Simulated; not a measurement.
# In4Cd2Te8, a composed functional: a self-consistent calculation at fixed positions

Program: an electronic-structure code (development build), plane waves with its own PAW datasets. The cell is a slab in vacuum. It was generated, and needn't be a real material.

## Input

Lengths are in Å, energies in eV and positions fractional. Keys for the starting density, mixing and convergence are left out.

```yaml
crystal:
  lattice:
    - [8.68989, 0.0, 0.0]
    - [-0.132691, 8.398351, 0.0]
    - [0.0, 0.0, 18.091652]
  atoms:
    - { symbol: In, position: [0.805758, 0.194061, 0.125] }
    - { symbol: In, position: [0.356503, 0.57334, 0.308379] }
    - { symbol: In, position: [0.119886, 0.70472, 0.102149] }
    - { symbol: In, position: [0.557457, 0.037617, 0.30948] }
    - { symbol: Cd, position: [0.314137, 0.185175, 0.101672] }
    - { symbol: Cd, position: [0.867334, 0.487363, 0.315847] }
    - { symbol: Te, position: [0.531462, 0.373343, 0.063126] }
    - { symbol: Te, position: [0.06424, 0.687583, 0.274028] }
    - { symbol: Te, position: [0.80554, 0.88554, 0.074134] }
    - { symbol: Te, position: [0.353193, 0.205112, 0.277196] }
    - { symbol: Te, position: [0.091124, 0.402132, 0.069633] }
    - { symbol: Te, position: [0.586001, 0.686407, 0.26163] }
    - { symbol: Te, position: [0.340097, 0.889503, 0.086311] }
    - { symbol: Te, position: [0.786285, 0.214513, 0.275628] }
kpoints:
  mp_grid: { grid: [2, 2, 1], shift: [0.0, 0.5, 0.0] }
magnetization:
  spin_polarized: false
scf:
  occupations: { method: methfessel_paxton, width: 0.0466 }
  lower_state_search: "off"
hamiltonian:
  pseudopotentials: { kind: paw }
  xc: { exchange: { pbe: 0.33, rpbe: 0.67 }, correlation: pbesol }
basis:
  ecutwfc: 420
```

## Result

- Free energy: -94953.1973 eV per cell, -6782.3712 eV per atom (its zero depends on the PAW datasets)
- Energy extrapolated to zero smearing: -94953.1975 eV per cell
- Valence electrons: 220
- k-points at the start of the run: 2
- Spin: not polarised

Electrons near each atom are the smooth valence density's integral over a sphere (radii in Å: In 1.40, Cd 1.40, Te 1.40). The spheres may overlap, only waves up to 11 Å⁻¹ are summed, and the values aren't ionic charges.

| Atom | Electrons |
|---|---|
| In 1 | 11.36 |
| In 2 | 11.58 |
| In 3 | 11.55 |
| In 4 | 11.68 |
| Cd 5 | 18.95 |
| Cd 6 | 18.87 |
| Te 7 | 14.10 |
| Te 8 | 14.18 |
| Te 9 | 14.02 |
| Te 10 | 14.25 |
| Te 11 | 14.17 |
| Te 12 | 14.21 |
| Te 13 | 14.29 |
| Te 14 | 14.36 |

Long-wave Fourier components of the smooth valence density, as its integral over the cell times exp(-iG·r), in electrons:

| h k l | d, Å | Re | Im |
|---|---|---|---|
| 0 0 1 | 18.092 | 65.7 | -160 |
| 0 0 2 | 9.046 | -42.9 | -42.6 |
| 1 0 0 | 8.689 | -10.1 | -4.82 |
| 0 1 0 | 8.398 | -13.4 | -17.3 |
| 1 0 1 | 7.832 | 3.31 | -10.2 |
| 1 0 -1 | 7.832 | -1.74 | -27.5 |
| 0 1 1 | 7.618 | 2.45 | 1.30 |
| 0 1 -1 | 7.618 | 22.2 | -24.7 |
| 1 0 2 | 6.266 | -16.3 | -20.8 |
| 1 0 -2 | 6.266 | 29.5 | -13.4 |
| 0 1 2 | 6.155 | 2.42 | -26.6 |
| 0 1 -2 | 6.155 | 25.0 | 17.8 |
| 1 -1 0 | 6.087 | -28.6 | -14.5 |
| 0 0 3 | 6.031 | 51.3 | -22.7 |

This state isn't known to be the ground state.
